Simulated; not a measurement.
# O4Ag4Rb4, a composed functional: a self-consistent calculation at fixed positions

Program: an electronic-structure code (development build), plane waves with its own PAW datasets. The cell is a slab in vacuum. It was generated, and needn't be a real material.

## Input

Lengths are in Å, energies in eV and positions fractional. Keys for the starting density, mixing and convergence are left out.

```yaml
crystal:
  lattice:
    - [5.761254, 0.0, 0.0]
    - [-2.885955, -7.109541, 0.0]
    - [0.0, 0.0, 21.50809659]
  atoms:
    - { symbol: O, position: [0.634543, 0.776288, 0.59244563] }
    - { symbol: O, position: [0.357807, 0.224545, 0.58893341] }
    - { symbol: O, position: [0.348854, 0.199567, 0.40596169] }
    - { symbol: O, position: [0.64888, 0.77691, 0.40840164] }
    - { symbol: Ag, position: [0.358554, 0.210715, 0.50105006] }
    - { symbol: Ag, position: [0.513992, 0.495862, 0.40108458] }
    - { symbol: Ag, position: [0.635952, 0.798757, 0.49520901] }
    - { symbol: Ag, position: [0.496622, 0.490547, 0.59423462] }
    - { symbol: Rb, position: [0.848017, 0.188781, 0.39520001] }
    - { symbol: Rb, position: [0.146447, 0.808231, 0.39924282] }
    - { symbol: Rb, position: [0.182699, 0.82303, 0.59878671] }
    - { symbol: Rb, position: [0.815959, 0.192315, 0.60479999] }
kpoints:
  mp_grid: { grid: [4, 3, 1], shift: [0.5, 0.0, 0.0] }
magnetization:
  spin_polarized: false
scf:
  occupations: { method: fermi_dirac }
  lower_state_search: "off"
hamiltonian:
  pseudopotentials: { kind: paw }
  xc: { exchange: { pbe: 0.54, slater: 0.46 }, correlation: lyp }
efield:
  axis: 3
  dipole_correction: true
basis:
  ecutwfc: 420
```

## Result

- Free energy: -45054.2157 eV per cell, -3754.5180 eV per atom (its zero depends on the PAW datasets)
- Energy extrapolated to zero smearing: -45054.2146 eV per cell
- Valence electrons: 136
- k-points at the start of the run: 6
- Spin: not polarised

Electrons near each atom are the smooth valence density's integral over a sphere (radii in Å: O 0.95, Ag 1.40, Rb 1.40). The spheres may overlap, only waves up to 11 Å⁻¹ are summed, and the values aren't ionic charges.

| Atom | Electrons |
|---|---|
| O 1 | 5.55 |
| O 2 | 5.69 |
| O 3 | 5.54 |
| O 4 | 5.64 |
| Ag 5 | 18.42 |
| Ag 6 | 18.18 |
| Ag 7 | 18.39 |
| Ag 8 | 18.40 |
| Rb 9 | 7.45 |
| Rb 10 | 7.46 |
| Rb 11 | 7.46 |
| Rb 12 | 7.45 |

Long-wave Fourier components of the smooth valence density, as the integral over the cell of the density times exp(-iG·r), in electrons:

| h k l | d, Å | Re | Im |
|---|---|---|---|
| 0 0 1 | 21.508 | -117 | -1.12 |
| 0 0 2 | 10.754 | 68.6 | 1.43 |
| 0 0 3 | 7.169 | -12.0 | -0.69 |
| 0 1 0 | 7.109 | -9.10 | -1.78 |
| 0 1 1 | 6.750 | 6.94 | 1.27 |
| 0 1 -1 | 6.750 | 4.80 | 1.27 |
| 0 1 2 | 5.931 | 0.51 | 0.25 |
| 0 1 -2 | 5.931 | 4.50 | -0.45 |
| 0 0 4 | 5.377 | -30.1 | -0.60 |
| 1 -1 0 | 5.341 | 50.0 | -2.47 |
| 1 0 0 | 5.338 | -54.9 | 0.67 |
| 1 -1 1 | 5.184 | -45.1 | 0.42 |
| 1 -1 -1 | 5.184 | -44.0 | 3.67 |
| 1 0 1 | 5.181 | 50.4 | -1.36 |

This state isn't known to be the ground state.
